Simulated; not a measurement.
# Sn2Ta6, PBE with spin-orbit coupling: a self-consistent calculation at fixed positions

Program: an electronic-structure code (development build), plane waves with its own PAW datasets. The cell is a known structure type with other elements put in, at an estimated volume. It was generated, and needn't be a real material.

## Input

Lengths are in Å, energies in eV and positions fractional. Keys for the starting density, mixing and convergence are left out.

```yaml
crystal:
  lattice:
    - [5.279255, 0.0, 0.0]
    - [0.0, 5.279255, 0.0]
    - [0.0, 0.0, 5.279255]
  atoms:
    - { symbol: Sn, position: [0.0, 0.0, 0.0] }
    - { symbol: Sn, position: [0.5, 0.5, 0.5] }
    - { symbol: Ta, position: [0.25, 0.0, 0.5] }
    - { symbol: Ta, position: [0.5, 0.75, 0.0] }
    - { symbol: Ta, position: [0.75, 0.0, 0.5] }
    - { symbol: Ta, position: [0.5, 0.25, 0.0] }
    - { symbol: Ta, position: [0.0, 0.5, 0.75] }
    - { symbol: Ta, position: [0.0, 0.5, 0.25] }
kpoints:
  mp_grid: { grid: [4, 4, 4], shift: [0.5, 0.5, 0.5] }
magnetization:
  noncollinear: true
  spin_orbit: true
scf:
  occupations: { method: fermi_dirac }
hamiltonian:
  pseudopotentials: { kind: paw_fr }
  xc: pbe
basis:
  ecutwfc: 420
```

## Result

- Free energy: -71782.0615 eV per cell, -8972.7577 eV per atom (its zero depends on the PAW datasets)
- Energy extrapolated to zero smearing: -71781.9197 eV per cell
- Valence electrons: 106
- k-points at the start of the run: 4
- Spin: spinor wavefunctions, with every site's spin moment under 0.01 μB

Electrons near each atom are the smooth valence density's integral over a sphere (radii in Å: Sn 1.40, Ta 1.40). The spheres may overlap, only waves up to 11 Å⁻¹ are summed, and the values aren't ionic charges.

| Atom | Electrons |
|---|---|
| Sn 1 | 12.64 |
| Sn 2 | 12.64 |
| Ta 3 | 11.32 |
| Ta 4 | 11.32 |
| Ta 5 | 11.32 |
| Ta 6 | 11.32 |
| Ta 7 | 11.32 |
| Ta 8 | 11.32 |

Long-wave Fourier components of the smooth valence density, as its integral over the cell times exp(-iG·r), in electrons:

| h k l | d, Å | Re | Im |
|---|---|---|---|
| 0 1 1 | 3.733 | 2.77 | 0.00 |
| 0 1 -1 | 3.733 | 2.77 | 0.00 |
| 1 0 1 | 3.733 | 2.77 | 0.00 |
| 1 0 -1 | 3.733 | 2.77 | 0.00 |
| 1 1 0 | 3.733 | 2.77 | 0.00 |
| 1 -1 0 | 3.733 | 2.77 | 0.00 |
| 0 0 2 | 2.640 | 25.7 | 0.00 |
| 0 2 0 | 2.640 | 25.7 | 0.00 |
| 2 0 0 | 2.640 | 25.7 | 0.00 |
| 0 1 2 | 2.361 | 18.5 | 0.00 |
| 0 1 -2 | 2.361 | 18.5 | 0.00 |
| 0 2 1 | 2.361 | -18.5 | 0.00 |
| 0 2 -1 | 2.361 | -18.5 | 0.00 |
| 1 0 2 | 2.361 | -18.5 | 0.00 |

This state isn't known to be the ground state.
